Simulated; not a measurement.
# SrO3, r2SCAN: a self-consistent calculation at fixed positions

Program: an electronic-structure code (development build), plane waves with its own PAW datasets. The cell is a crystal's, with a point defect. It was generated, and needn't be a real material.

## Input

Lengths are in Å, energies in eV and positions fractional. Keys for the starting density, mixing and convergence are left out.

```yaml
crystal:
  lattice:
    - [3.930032, 0.027927, -0.015984]
    - [0.027927, 3.942186, -0.017292]
    - [-0.015984, -0.017292, 3.903567]
  atoms:
    - { symbol: Sr, position: [0.464151, 0.538495, 0.464978] }
    - { symbol: O, position: [0.497183, 0.011877, 0.050859] }
    - { symbol: O, position: [0.971502, 0.536213, 0.95958] }
    - { symbol: O, position: [0.028968, 0.008711, 0.505042] }
kpoints:
  mp_grid: { grid: [5, 5, 5], shift: [0.0, 0.0, 0.5] }
magnetization:
  spin_polarized: false
scf:
  occupations: { method: fermi_dirac, width: 0.0195 }
  lower_state_search: "off"
hamiltonian:
  pseudopotentials: { kind: paw }
  xc: r2scan
basis:
  ecutwfc: 500
```

## Result

- Free energy: -5253.5762 eV per cell, -1313.3941 eV per atom (its zero depends on the PAW datasets)
- Energy extrapolated to zero smearing: -5253.5719 eV per cell
- Valence electrons: 28
- k-points at the start of the run: 63
- Spin: not polarised

Electrons near each atom are the smooth valence density's integral over a sphere (radii in Å: Sr 1.40, O 0.95). The spheres may overlap, only waves up to 11 Å⁻¹ are summed, and the values aren't ionic charges.

| Atom | Electrons |
|---|---|
| Sr 1 | 8.02 |
| O 2 | 5.26 |
| O 3 | 5.25 |
| O 4 | 5.25 |

Long-wave Fourier components of the smooth valence density, as its integral over the cell times exp(-iG·r), in electrons:

| h k l | d, Å | Re | Im |
|---|---|---|---|
| 0 1 0 | 3.942 | -0.80 | 1.95 |
| 1 0 0 | 3.930 | -1.09 | -1.46 |
| 0 0 1 | 3.903 | -1.30 | -1.48 |
| 1 1 0 | 2.803 | 0.00 | -0.61 |
| 0 1 -1 | 2.786 | -0.04 | 1.12 |
| 1 0 -1 | 2.781 | 0.32 | -1.04 |
| 1 -1 0 | 2.764 | -0.11 | -0.64 |
| 0 1 1 | 2.761 | -0.23 | -1.43 |
| 1 0 1 | 2.758 | -0.45 | 5.62 |
| 1 1 -1 | 2.290 | -13.0 | 1.55 |
| 1 1 1 | 2.264 | -12.7 | 0.82 |
| 1 -1 1 | 2.256 | -11.6 | -2.68 |
| 1 -1 -1 | 2.255 | -12.7 | -2.27 |
| 0 2 0 | 1.971 | 10.1 | -3.03 |

This state isn't known to be the ground state.
